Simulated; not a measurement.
# Sr2SbMnO6, r2SCAN: a self-consistent calculation at fixed positions

Program: an electronic-structure code (development build), plane waves with its own PAW datasets. The cell is a slab in vacuum. It was generated, and needn't be a real material.

## Input

Lengths are in Å, energies in eV and positions fractional. Keys for the starting density, mixing and convergence are left out.

```yaml
crystal:
  lattice:
    - [5.364916, 0.0, 0.0]
    - [2.66446, -4.649004, 0.0]
    - [0.0, 0.0, 14.95327]
  atoms:
    - { symbol: Sr, position: [0.056816, 0.984542, 0.20285] }
    - { symbol: Sr, position: [0.732209, 0.708013, 0.040541] }
    - { symbol: Sb, position: [0.683589, 0.713525, 0.273353] }
    - { symbol: Mn, position: [0.411465, 0.421903, 0.131538] }
    - { symbol: O, position: [0.451574, 0.077145, 0.205745] }
    - { symbol: O, position: [0.213983, 0.732692, 0.037297] }
    - { symbol: O, position: [0.219205, 0.16916, 0.0292] }
    - { symbol: O, position: [0.069946, 0.451038, 0.195557] }
    - { symbol: O, position: [0.589972, 0.505316, 0.21472] }
    - { symbol: O, position: [0.733449, 0.174689, 0.042138] }
kpoints:
  mp_grid: { grid: [4, 4, 1], shift: [0.5, 0.0, 0.0] }
magnetization:
  spin_polarized: true
scf:
  occupations: { method: fermi_dirac }
hamiltonian:
  pseudopotentials: { kind: paw }
  xc: r2scan
basis:
  ecutwfc: 500
```

## Result

- Free energy: -20921.5897 eV per cell, -2092.1590 eV per atom (its zero depends on the PAW datasets)
- Energy extrapolated to zero smearing: -20921.5390 eV per cell
- Valence electrons: 86
- k-points at the start of the run: 8
- Spin: collinear
- Total spin moment of the cell: about -2.0 μB

Electrons near each atom are the smooth valence density's integral over a sphere (radii in Å: Sr 1.40, Sb 1.40, Mn 1.40, O 0.95). The spheres may overlap, only waves up to 11 Å⁻¹ are summed, and the values aren't ionic charges. The spin moments are the program's own, from other spheres that don't overlap.

| Atom | Electrons | Spin moment, μB |
|---|---|---|
| Sr 1 | 8.11 | -0.01 |
| Sr 2 | 8.00 | -0.01 |
| Sb 3 | 14.09 | -0.01 |
| Mn 4 | 15.10 | -2.94 |
| O 5 | 5.72 | -0.02 |
| O 6 | 5.48 | 0.35 |
| O 7 | 5.32 | 1.08 |
| O 8 | 5.67 | -0.01 |
| O 9 | 6.08 | -0.05 |
| O 10 | 5.47 | 0.40 |

Long-wave Fourier components of the smooth valence density, as the integral over the cell of the density times exp(-iG·r), in electrons:

| h k l | d, Å | Re | Im |
|---|---|---|---|
| 0 0 1 | 14.953 | 42.4 | -57.9 |
| 0 0 2 | 7.477 | -12.5 | -35.7 |
| 0 0 3 | 4.984 | -4.71 | 2.93 |
| 1 0 0 | 4.655 | -12.8 | 2.07 |
| 0 1 0 | 4.649 | -9.87 | 4.36 |
| 1 1 0 | 4.639 | -3.50 | -0.38 |
| 1 0 1 | 4.444 | -1.02 | 4.91 |
| 1 0 -1 | 4.444 | -7.64 | -16.9 |
| 0 1 1 | 4.439 | 0.45 | 4.69 |
| 0 1 -1 | 4.439 | -8.16 | -13.7 |
| 1 1 1 | 4.431 | 2.72 | 10.6 |
| 1 1 -1 | 4.431 | 6.49 | 2.13 |
| 1 0 2 | 3.951 | -4.06 | 0.63 |
| 1 0 -2 | 3.951 | 15.3 | -12.6 |

This state isn't known to be the ground state.
